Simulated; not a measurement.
# Ti2O4, PBE: a self-consistent calculation at fixed positions

Program: an electronic-structure code (development build), plane waves with its own PAW datasets. The cell is strained, with displaced atoms. It was generated, and needn't be a real material.

## Input

Lengths are in Å, energies in eV and positions fractional. Keys for the starting density, mixing and convergence are left out.

```yaml
crystal:
  lattice:
    - [-1.85629019, 1.88930736, 4.66104648]
    - [1.89031794, -1.7657722, 4.62546941]
    - [1.88080668, 1.7902887, -4.61194418]
  atoms:
    - { symbol: Ti, position: [0.97954862, 0.03762495, 0.02174068] }
    - { symbol: Ti, position: [0.71131892, 0.23738429, 0.43480215] }
    - { symbol: O, position: [0.15925898, 0.14278412, 0.94173368] }
    - { symbol: O, position: [0.91896701, 0.40894009, 0.45399631] }
    - { symbol: O, position: [0.55790762, 0.06248366, 0.4773243] }
    - { symbol: O, position: [0.77123882, 0.81834, 0.95543877] }
kpoints:
  mp_grid: { grid: [5, 5, 7], shift: [0.0, 0.0, 0.0] }
magnetization:
  spin_polarized: false
scf:
  occupations: { method: fermi_dirac }
  lower_state_search: "off"
hamiltonian:
  pseudopotentials: { kind: paw }
  xc: pbe
basis:
  ecutwfc: 420
```

## Result

- Free energy: -7272.9414 eV per cell, -1212.1569 eV per atom (its zero depends on the PAW datasets)
- Energy extrapolated to zero smearing: -7272.9414 eV per cell
- Valence electrons: 48
- k-points at the start of the run: 88
- Spin: not polarised

Electrons near each atom are the smooth valence density's integral over a sphere (radii in Å: Ti 1.40, O 0.95). The spheres may overlap, only waves up to 11 Å⁻¹ are summed, and the values aren't ionic charges.

| Atom | Electrons |
|---|---|
| Ti 1 | 13.56 |
| Ti 2 | 13.26 |
| O 3 | 5.91 |
| O 4 | 6.01 |
| O 5 | 5.91 |
| O 6 | 5.94 |

Long-wave Fourier components of the smooth valence density, as its integral over the cell times exp(-iG·r), in electrons:

| h k l | d, Å | Re | Im |
|---|---|---|---|
| 1 1 -1 | 4.642 | 0.14 | 0.53 |
| 0 1 0 | 3.502 | 14.0 | -13.8 |
| 1 0 -1 | 3.485 | 8.84 | -9.50 |
| 1 0 0 | 3.451 | 8.94 | 13.6 |
| 0 1 -1 | 3.389 | 15.5 | 9.51 |
| 0 0 1 | 2.650 | 0.27 | -2.65 |
| 1 -1 0 | 2.616 | -0.52 | 2.21 |
| 1 2 -1 | 2.400 | -1.32 | -3.75 |
| 2 1 -1 | 2.400 | -0.37 | 0.80 |
| 2 1 -2 | 2.384 | -1.25 | 1.05 |
| 1 2 -2 | 2.338 | -2.50 | 2.65 |
| 1 1 0 | 2.326 | 2.51 | -1.06 |
| 2 2 -2 | 2.321 | 9.30 | -0.58 |
| 2 0 -1 | 2.293 | 0.13 | 2.33 |

This state isn't known to be the ground state.
